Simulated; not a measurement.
# HoY2, PBE +U: a self-consistent calculation at fixed positions

Program: an electronic-structure code (development build), plane waves with its own PAW datasets. The cell is a known structure type with other elements put in, then strained and with its atoms displaced. It was generated, and needn't be a real material.

## Input

Lengths are in Å, energies in eV and positions fractional. Keys for the starting density, mixing and convergence are left out.

```yaml
crystal:
  lattice:
    - [-2.57152, 2.62061, 3.137464]
    - [2.556734, -2.545668, 3.064327]
    - [2.515285, 2.489433, -3.076378]
  atoms:
    - { symbol: Ho, position: [0.991252, 0.009617, 0.005566], spin: 4.0 }
    - { symbol: "Y", position: [0.748219, 0.250536, 0.488274], spin: 0.0 }
    - { symbol: "Y", position: [0.267109, 0.747644, 0.501951], spin: 0.0 }
kpoints:
  mp_grid: { grid: [5, 5, 5], shift: [0.0, 0.5, 0.5] }
magnetization:
  spin_polarized: true
scf:
  occupations: { method: cold, width: 0.0181 }
hamiltonian:
  pseudopotentials: { kind: paw }
  xc: pbe
  hubbard:
    projectors: all-electron-ortho-atomic
    sites: [{ species: Ho, l: f, u_eff: 4.64 }]
basis:
  ecutwfc: 420
```

## Result

- Free energy: -19012.3819 eV per cell, -6337.4606 eV per atom (its zero depends on the PAW datasets)
- Energy extrapolated to zero smearing: -19012.3819 eV per cell
- Valence electrons: 43
- k-points at the start of the run: 63
- Spin: collinear
- Total spin moment of the cell: about 4.7 μB

Electrons near each atom are the smooth valence density's integral over a sphere (radii in Å: Ho 1.40, Y 1.40). The spheres may overlap, only waves up to 11 Å⁻¹ are summed, and the values aren't ionic charges. The spin moments are the program's own, from other spheres that don't overlap.

| Atom | Electrons | Spin moment, μB |
|---|---|---|
| Ho 1 | 19.25 | 4.19 |
| Y 2 | 9.17 | 0.09 |
| Y 3 | 9.17 | 0.09 |

Eigenvalues of the Hubbard occupation matrices (spin up; spin down):

- Ho 1 4f: 1.00 1.00 1.00 1.00 1.00 1.00 1.00; 0.01 0.01 0.02 0.02 1.00 1.00 1.00

Long-wave Fourier components of the smooth valence density, as its integral over the cell times exp(-iG·r), in electrons:

| h k l | d, Å | Re | Im |
|---|---|---|---|
| 1 0 0 | 3.990 | 15.0 | 0.92 |
| 1 0 -1 | 3.934 | 15.8 | 1.42 |
| 0 1 0 | 3.917 | 15.5 | -0.95 |
| 0 1 -1 | 3.897 | 16.3 | -0.41 |
| 1 -1 0 | 3.639 | 2.25 | 2.43 |
| 0 0 1 | 3.560 | 2.39 | -0.91 |
| 1 1 -1 | 3.100 | 3.04 | 1.19 |
| 1 -1 1 | 2.554 | 20.3 | 0.75 |
| 1 -1 -1 | 2.535 | 20.0 | 1.03 |
| 2 0 -1 | 2.384 | 18.6 | 0.65 |
| 1 1 0 | 2.354 | 18.5 | -0.38 |
| 0 2 -1 | 2.337 | 18.4 | -1.09 |
| 1 1 -2 | 2.322 | 18.3 | -0.06 |
| 2 -1 0 | 2.174 | 10.7 | 1.64 |

This state isn't known to be the ground state. An open f shell has many self-consistent states, and a run often ends in a higher one.
